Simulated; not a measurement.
# Zr8O16, PBE +U: a self-consistent calculation at fixed positions

Program: an electronic-structure code (development build), plane waves with its own PAW datasets. The cell is a crystal's, with a point defect. It was generated, and needn't be a real material.

## Input

Lengths are in Å, energies in eV and positions fractional. Keys for the starting density, mixing and convergence are left out.

```yaml
crystal:
  lattice:
    - [0.0, 5.09103354, 5.09103354]
    - [5.09103354, 0.0, 5.09103354]
    - [5.09103354, 5.09103354, 0.0]
  atoms:
    - { symbol: Zr, position: [0.00536896, 0.00536896, 0.00536896] }
    - { symbol: Zr, position: [0.00536896, 0.00536896, 0.483893121] }
    - { symbol: Zr, position: [0.00536896, 0.483893121, 0.00536896] }
    - { symbol: Zr, position: [0.0, 0.5, 0.5] }
    - { symbol: Zr, position: [0.483893121, 0.00536896, 0.00536896] }
    - { symbol: Zr, position: [0.5, 0.0, 0.5] }
    - { symbol: Zr, position: [0.5, 0.5, 0.0] }
    - { symbol: Zr, position: [0.5, 0.5, 0.5] }
    - { symbol: O, position: [0.125, 0.125, 0.125] }
    - { symbol: O, position: [0.125, 0.125, 0.625] }
    - { symbol: O, position: [0.125, 0.625, 0.125] }
    - { symbol: O, position: [0.125, 0.625, 0.625] }
    - { symbol: O, position: [0.625, 0.125, 0.125] }
    - { symbol: O, position: [0.625, 0.125, 0.625] }
    - { symbol: O, position: [0.625, 0.625, 0.125] }
    - { symbol: O, position: [0.625, 0.625, 0.625] }
    - { symbol: O, position: [0.375, 0.375, 0.375] }
    - { symbol: O, position: [0.375, 0.375, 0.875] }
    - { symbol: O, position: [0.375, 0.875, 0.375] }
    - { symbol: O, position: [0.375, 0.875, 0.875] }
    - { symbol: O, position: [0.875, 0.375, 0.375] }
    - { symbol: O, position: [0.875, 0.375, 0.875] }
    - { symbol: O, position: [0.875, 0.875, 0.375] }
    - { symbol: O, position: [0.875, 0.875, 0.875], spin: 1.0 }
kpoints:
  mp_grid: { grid: [3, 3, 3], shift: [0.0, 0.0, 0.0] }
magnetization:
  spin_polarized: true
scf:
  occupations: { method: fermi_dirac, width: 0.011 }
hamiltonian:
  pseudopotentials: { kind: paw }
  xc: pbe
  hubbard:
    projectors: all-electron-ortho-atomic
    sites: [{ species: O, l: p, u_eff: 8.55 }]
basis:
  ecutwfc: 420
total_charge: 1
```

## Result

- Free energy: -42547.8726 eV per cell, -1772.8280 eV per atom (its zero depends on the PAW datasets)
- Energy extrapolated to zero smearing: -42547.8726 eV per cell
- Valence electrons: 191
- k-points at the start of the run: 14 (the crystal's symmetry wasn't imposed)
- Spin: collinear
- Total spin moment of the cell: about 1.0 μB

Electrons near each atom are the smooth valence density's integral over a sphere (radii in Å: Zr 1.40, O 0.95). The spheres may overlap, only waves up to 11 Å⁻¹ are summed, and the values aren't ionic charges. The spin moments are the program's own, from other spheres that don't overlap.

| Atom | Electrons | Spin moment, μB |
|---|---|---|
| Zr 1 | 9.96 | 0.00 |
| Zr 2 | 9.96 | 0.00 |
| Zr 3 | 9.96 | 0.00 |
| Zr 4 | 9.92 | 0.00 |
| Zr 5 | 9.96 | 0.00 |
| Zr 6 | 9.92 | 0.00 |
| Zr 7 | 9.92 | 0.00 |
| Zr 8 | 9.92 | 0.00 |
| O 9 | 5.99 | 0.01 |
| O 10 | 5.90 | 0.00 |
| O 11 | 5.89 | 0.06 |
| O 12 | 5.90 | 0.00 |
| O 13 | 5.90 | 0.00 |
| O 14 | 5.89 | 0.06 |
| O 15 | 5.90 | 0.00 |
| O 16 | 5.91 | 0.00 |
| O 17 | 5.91 | 0.01 |
| O 18 | 5.92 | 0.00 |
| O 19 | 5.92 | 0.00 |
| O 20 | 5.92 | 0.00 |
| O 21 | 5.92 | 0.00 |
| O 22 | 5.92 | 0.00 |
| O 23 | 5.92 | 0.00 |
| O 24 | 5.60 | 0.82 |

Long-wave Fourier components of the smooth valence density, as its integral over the cell times exp(-iG·r), in electrons:

| h k l | d, Å | Re | Im |
|---|---|---|---|
| 0 0 1 | 5.879 | -0.18 | -1.98 |
| 0 1 0 | 5.879 | -0.18 | -1.98 |
| 1 0 0 | 5.879 | -0.18 | -1.98 |
| 1 1 1 | 5.879 | 0.18 | -1.98 |
| 0 1 1 | 5.091 | 0.00 | -2.54 |
| 1 0 1 | 5.091 | 0.00 | -2.42 |
| 1 1 0 | 5.091 | 0.00 | -2.54 |
| 0 1 -1 | 3.600 | -0.13 | 0.00 |
| 1 0 -1 | 3.600 | -0.27 | 0.00 |
| 1 1 2 | 3.600 | 0.13 | 0.00 |
| 1 2 1 | 3.600 | 0.27 | 0.00 |
| 1 -1 0 | 3.600 | -0.13 | 0.00 |
| 2 1 1 | 3.600 | 0.13 | 0.00 |
| 0 1 2 | 3.070 | 0.10 | -0.60 |

This state isn't known to be the ground state.
